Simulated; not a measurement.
# SnNbS6, r2SCAN +U with spin-orbit coupling: a self-consistent calculation at fixed positions

Program: an electronic-structure code (development build), plane waves with its own PAW datasets. The cell is a known structure type with other elements put in, then strained and with its atoms displaced. It was generated, and needn't be a real material.

## Input

Lengths are in Å, energies in eV and positions fractional. Keys for the starting density, mixing and convergence are left out.

```yaml
crystal:
  lattice:
    - [3.279011, 5.709907, -0.007638]
    - [-3.246973, 5.691409, -0.005563]
    - [-0.012487, -3.807077, 5.745193]
  atoms:
    - { symbol: Sn, position: [0.99685, 0.0026, 0.997048] }
    - { symbol: Nb, position: [0.487311, 0.504276, 0.489076], spin: 1, spin_axis: [0.31716, 0.23657, -0.91839] }
    - { symbol: S, position: [0.423364, 0.801607, 0.248873] }
    - { symbol: S, position: [0.027584, 0.411627, 0.249997] }
    - { symbol: S, position: [0.816946, 0.004866, 0.249223] }
    - { symbol: S, position: [0.596551, 0.15966, 0.753004] }
    - { symbol: S, position: [0.985162, 0.583053, 0.764945] }
    - { symbol: S, position: [0.1892, 0.974681, 0.762733] }
kpoints:
  mp_grid: { grid: [4, 4, 3], shift: [0.0, 0.0, 0.5] }
magnetization:
  noncollinear: true
  spin_orbit: true
scf:
  occupations: { method: fermi_dirac }
hamiltonian:
  pseudopotentials: { kind: paw_fr }
  xc: r2scan
  hubbard:
    projectors: all-electron-ortho-atomic
    sites: [{ species: Nb, l: d, u: 4.3, j: 0.81 }]
basis:
  ecutwfc: 500
```

## Result

- Free energy: -16012.9305 eV per cell, -2001.6163 eV per atom (its zero depends on the PAW datasets)
- Energy extrapolated to zero smearing: -16012.8484 eV per cell
- Valence electrons: 63
- k-points at the start of the run: 48
- Spin: spinor wavefunctions
- Total spin moment of the cell: about (-0.9, -0.7, 2.6) μB

Electrons near each atom are the smooth valence density's integral over a sphere (radii in Å: Sn 1.40, Nb 1.40, S 1.32). The spheres may overlap, only waves up to 11 Å⁻¹ are summed, and the values aren't ionic charges. The spin moments are the program's own, under a smooth weight round each atom that overlaps its neighbours', so an atom can show some of a neighbour's spin and they needn't add up to the total.

| Atom | Electrons | Spin moment (x, y, z), μB |
|---|---|---|
| Sn 1 | 12.52 | -0.01, -0.01, 0.03 |
| Nb 2 | 10.58 | 0.43, 0.32, -1.24 |
| S 3 | 5.06 | -0.18, -0.14, 0.53 |
| S 4 | 5.10 | -0.17, -0.13, 0.49 |
| S 5 | 5.03 | -0.19, -0.14, 0.56 |
| S 6 | 5.13 | -0.17, -0.13, 0.51 |
| S 7 | 5.06 | -0.20, -0.15, 0.57 |
| S 8 | 5.13 | -0.17, -0.12, 0.48 |

Eigenvalues of the Hubbard occupation matrices (spin and orbital together):

- Nb 2 4d: 0.03 0.03 0.06 0.06 0.23 0.24 0.30 0.34 0.97 0.98

Long-wave Fourier components of the smooth valence density, as its integral over the cell times exp(-iG·r), in electrons:

| h k l | d, Å | Re | Im |
|---|---|---|---|
| 0 0 1 | 5.741 | 2.29 | -0.51 |
| 1 1 -1 | 5.416 | 5.90 | 0.00 |
| 1 0 0 | 5.389 | 6.27 | -0.53 |
| 0 1 0 | 5.367 | 6.57 | 1.02 |
| 1 1 0 | 4.748 | 17.1 | 0.95 |
| 1 0 -1 | 4.744 | 18.2 | -0.25 |
| 0 1 -1 | 4.725 | 17.6 | -1.92 |
| 1 1 -2 | 3.440 | 18.6 | -0.99 |
| 1 0 1 | 3.428 | 18.4 | 1.42 |
| 0 1 1 | 3.424 | 18.3 | 1.14 |
| 2 1 -1 | 3.292 | 7.55 | 0.16 |
| 1 2 -1 | 3.276 | 8.48 | -1.08 |
| 1 -1 0 | 3.263 | 8.03 | 2.13 |
| 1 0 -2 | 2.947 | -1.43 | -0.32 |

This state isn't known to be the ground state.
